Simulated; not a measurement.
# LuZnCaZrO3, r2SCAN: a self-consistent calculation at fixed positions

Program: an electronic-structure code (development build), plane waves with its own PAW datasets. The cell is a stack of two films. It was generated, and needn't be a real material.

## Input

Lengths are in Å, energies in eV and positions fractional. Keys for the starting density, mixing and convergence are left out.

```yaml
crystal:
  lattice:
    - [4.462936, -0.05116, -0.06078]
    - [-0.042873, 3.737147, 0.005706]
    - [-0.091526, 0.010253, 6.722492]
  atoms:
    - { symbol: Lu, position: [0.406617, 0.778643, 0.198715] }
    - { symbol: Zn, position: [0.924249, 0.242392, 0.194442] }
    - { symbol: Ca, position: [0.939642, 0.81904, 0.537464] }
    - { symbol: Zr, position: [0.426251, 0.272203, 0.802765] }
    - { symbol: O, position: [0.432507, 0.271235, 0.512598] }
    - { symbol: O, position: [0.9226, 0.316347, 0.80773] }
    - { symbol: O, position: [0.421864, 0.766803, 0.817535] }
kpoints:
  mp_grid: { grid: [4, 5, 3], shift: [0.5, 0.0, 0.0] }
magnetization:
  spin_polarized: false
scf:
  occupations: { method: fermi_dirac }
  lower_state_search: "off"
hamiltonian:
  pseudopotentials: { kind: paw }
  xc: r2scan
basis:
  ecutwfc: 500
```

## Result

- Free energy: -25797.2087 eV per cell, -3685.3155 eV per atom (its zero depends on the PAW datasets)
- Energy extrapolated to zero smearing: -25797.1800 eV per cell
- Valence electrons: 77
- k-points at the start of the run: 30
- Spin: not polarised

Electrons near each atom are the smooth valence density's integral over a sphere (radii in Å: Lu 1.40, Zn 1.40, Ca 1.40, Zr 1.40, O 0.95). The spheres may overlap, only waves up to 11 Å⁻¹ are summed, and the values aren't ionic charges.

| Atom | Electrons |
|---|---|
| Lu 1 | 22.82 |
| Zn 2 | 11.34 |
| Ca 3 | 8.43 |
| Zr 4 | 10.96 |
| O 5 | 5.68 |
| O 6 | 5.66 |
| O 7 | 5.96 |

Long-wave Fourier components of the smooth valence density, as its integral over the cell times exp(-iG·r), in electrons:

| h k l | d, Å | Re | Im |
|---|---|---|---|
| 0 0 1 | 6.721 | 4.74 | -9.47 |
| 1 0 0 | 4.461 | -13.6 | -9.93 |
| 1 0 -1 | 3.764 | -2.61 | -5.69 |
| 0 1 0 | 3.736 | 3.41 | 3.31 |
| 1 0 1 | 3.671 | -9.26 | -1.06 |
| 0 0 2 | 3.360 | -23.7 | -9.48 |
| 0 1 1 | 3.269 | 11.9 | -4.79 |
| 0 1 -1 | 3.262 | -14.7 | 5.49 |
| 1 -1 0 | 2.897 | -11.4 | 13.7 |
| 1 1 0 | 2.833 | 9.76 | -15.7 |
| 1 0 -2 | 2.720 | 9.93 | 7.00 |
| 1 -1 -1 | 2.680 | -28.6 | 1.89 |
| 1 0 2 | 2.650 | 7.86 | 4.90 |
| 1 -1 1 | 2.642 | 5.46 | 25.7 |

This state isn't known to be the ground state.
